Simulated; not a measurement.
# YV2O8K3, a composed functional: a self-consistent calculation at fixed positions

Program: an electronic-structure code (development build), plane waves with its own PAW datasets. The cell is strained, with displaced atoms. It was generated, and needn't be a real material.

## Input

Lengths are in Å, energies in eV and positions fractional. Keys for the starting density, mixing and convergence are left out.

```yaml
crystal:
  lattice:
    - [5.89929786, -0.02164406, 0.09710251]
    - [-2.96839324, 5.20351846, -0.05197673]
    - [0.12580339, -0.00512451, 7.62680243]
  atoms:
    - { symbol: "Y", position: [0.9858159, 0.98127267, 0.50608394] }
    - { symbol: V, position: [0.67672311, 0.35184233, 0.74614057] }
    - { symbol: V, position: [0.32825971, 0.67161042, 0.24568584] }
    - { symbol: O, position: [0.66097325, 0.34397502, 0.96031327] }
    - { symbol: O, position: [0.3223127, 0.65764716, 0.04231804] }
    - { symbol: O, position: [0.35361076, 0.18719368, 0.67118275] }
    - { symbol: O, position: [0.84511126, 0.17601326, 0.67792479] }
    - { symbol: O, position: [0.80847564, 0.65993731, 0.67091402] }
    - { symbol: O, position: [0.19815703, 0.36207219, 0.31918325] }
    - { symbol: O, position: [0.16328467, 0.82213792, 0.33033533] }
    - { symbol: O, position: [0.6379799, 0.82407846, 0.33203815] }
    - { symbol: K, position: [0.670116, 0.33753612, 0.28977101] }
    - { symbol: K, position: [0.32880939, 0.63965283, 0.71434483] }
    - { symbol: K, position: [0.012223, 0.00686102, 0.01075452] }
kpoints:
  mp_grid: { grid: [4, 4, 3], shift: [0.5, 0.0, 0.5] }
magnetization:
  spin_polarized: false
scf:
  occupations: { method: fermi_dirac }
  lower_state_search: "off"
hamiltonian:
  pseudopotentials: { kind: paw }
  xc: { exchange: b88, correlation: none }
basis:
  ecutwfc: 420
```

## Result

- Free energy: -18660.6005 eV per cell, -1332.9000 eV per atom (its zero depends on the PAW datasets)
- Energy extrapolated to zero smearing: -18660.6005 eV per cell
- Valence electrons: 112
- k-points at the start of the run: 24
- Spin: not polarised

Electrons near each atom are the smooth valence density's integral over a sphere (radii in Å: Y 1.40, V 1.40, O 0.95, K 1.40). The spheres may overlap, only waves up to 11 Å⁻¹ are summed, and the values aren't ionic charges.

| Atom | Electrons |
|---|---|
| Y 1 | 9.14 |
| V 2 | 14.62 |
| V 3 | 15.39 |
| O 4 | 5.72 |
| O 5 | 5.85 |
| O 6 | 5.70 |
| O 7 | 5.70 |
| O 8 | 5.80 |
| O 9 | 5.72 |
| O 10 | 5.77 |
| O 11 | 5.74 |
| K 12 | 7.86 |
| K 13 | 7.87 |
| K 14 | 7.79 |

Long-wave Fourier components of the smooth valence density, as its integral over the cell times exp(-iG·r), in electrons:

| h k l | d, Å | Re | Im |
|---|---|---|---|
| 0 0 1 | 7.624 | -10.2 | -0.24 |
| 0 1 0 | 5.193 | -7.73 | 1.23 |
| 1 -1 0 | 5.144 | -1.46 | -0.09 |
| 1 0 0 | 5.112 | -4.08 | -0.45 |
| 1 -1 1 | 4.323 | 9.71 | 2.98 |
| 1 0 1 | 4.302 | -24.1 | -1.31 |
| 0 1 -1 | 4.294 | -24.3 | 0.55 |
| 0 1 1 | 4.289 | 12.0 | -2.74 |
| 1 -1 -1 | 4.207 | -22.8 | -2.58 |
| 1 0 -1 | 4.192 | 13.3 | -2.50 |
| 0 0 2 | 3.812 | -25.6 | -2.06 |
| 1 -1 2 | 3.106 | 18.3 | -3.51 |
| 1 0 2 | 3.098 | 16.0 | -1.15 |
| 0 1 -2 | 3.075 | 19.3 | 0.98 |

This state isn't known to be the ground state.
